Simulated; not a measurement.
# HoSb, r2SCAN: a self-consistent calculation at fixed positions

Program: an electronic-structure code (development build), plane waves with its own PAW datasets. The cell is a known structure type with other elements put in, at an estimated volume. It was generated, and needn't be a real material.

## Input

Lengths are in Å, energies in eV and positions fractional. Keys for the starting density, mixing and convergence are left out.

```yaml
crystal:
  lattice:
    - [0.0, 3.175481, 3.175481]
    - [3.175481, 0.0, 3.175481]
    - [3.175481, 3.175481, 0.0]
  atoms:
    - { symbol: Ho, position: [0.0, 0.0, 0.0] }
    - { symbol: Sb, position: [0.5, 0.5, 0.5] }
kpoints:
  mp_grid: { grid: [5, 5, 5], shift: [0.0, 0.0, 0.0] }
magnetization:
  spin_polarized: false
scf:
  occupations: { method: fermi_dirac }
  lower_state_search: standard
hamiltonian:
  pseudopotentials: { kind: paw }
  xc: r2scan
basis:
  ecutwfc: 500
```

## Result

- Free energy: -17829.4784 eV per cell, -8914.7392 eV per atom (its zero depends on the PAW datasets)
- Energy extrapolated to zero smearing: -17829.2894 eV per cell
- Valence electrons: 36
- k-points at the start of the run: 63 (the crystal's symmetry wasn't imposed)
- Spin: not polarised

Electrons near each atom are the smooth valence density's integral over a sphere (radii in Å: Ho 1.40, Sb 1.40). The spheres may overlap, only waves up to 11 Å⁻¹ are summed, and the values aren't ionic charges.

| Atom | Electrons |
|---|---|
| Ho 1 | 18.79 |
| Sb 2 | 13.26 |

Long-wave Fourier components of the smooth valence density, as its integral over the cell times exp(-iG·r), in electrons:

| h k l | d, Å | Re | Im |
|---|---|---|---|
| 0 1 0 | 3.667 | 4.80 | 0.00 |
| 1 0 0 | 3.667 | 4.81 | 0.00 |
| 1 1 1 | 3.667 | 4.81 | 0.00 |
| 0 0 1 | 3.667 | 4.81 | 0.00 |
| 1 1 0 | 3.175 | 23.3 | 0.00 |
| 0 1 1 | 3.175 | 23.3 | 0.00 |
| 1 0 1 | 3.175 | 23.3 | 0.00 |
| 0 1 -1 | 2.245 | 17.3 | 0.00 |
| 1 0 -1 | 2.245 | 17.3 | 0.00 |
| 1 -1 0 | 2.245 | 17.3 | 0.00 |
| 1 1 2 | 2.245 | 17.3 | 0.00 |
| 1 2 1 | 2.245 | 17.3 | 0.00 |
| 2 1 1 | 2.245 | 17.3 | 0.00 |
| 1 2 0 | 1.915 | 3.48 | 0.00 |

This state isn't known to be the ground state.
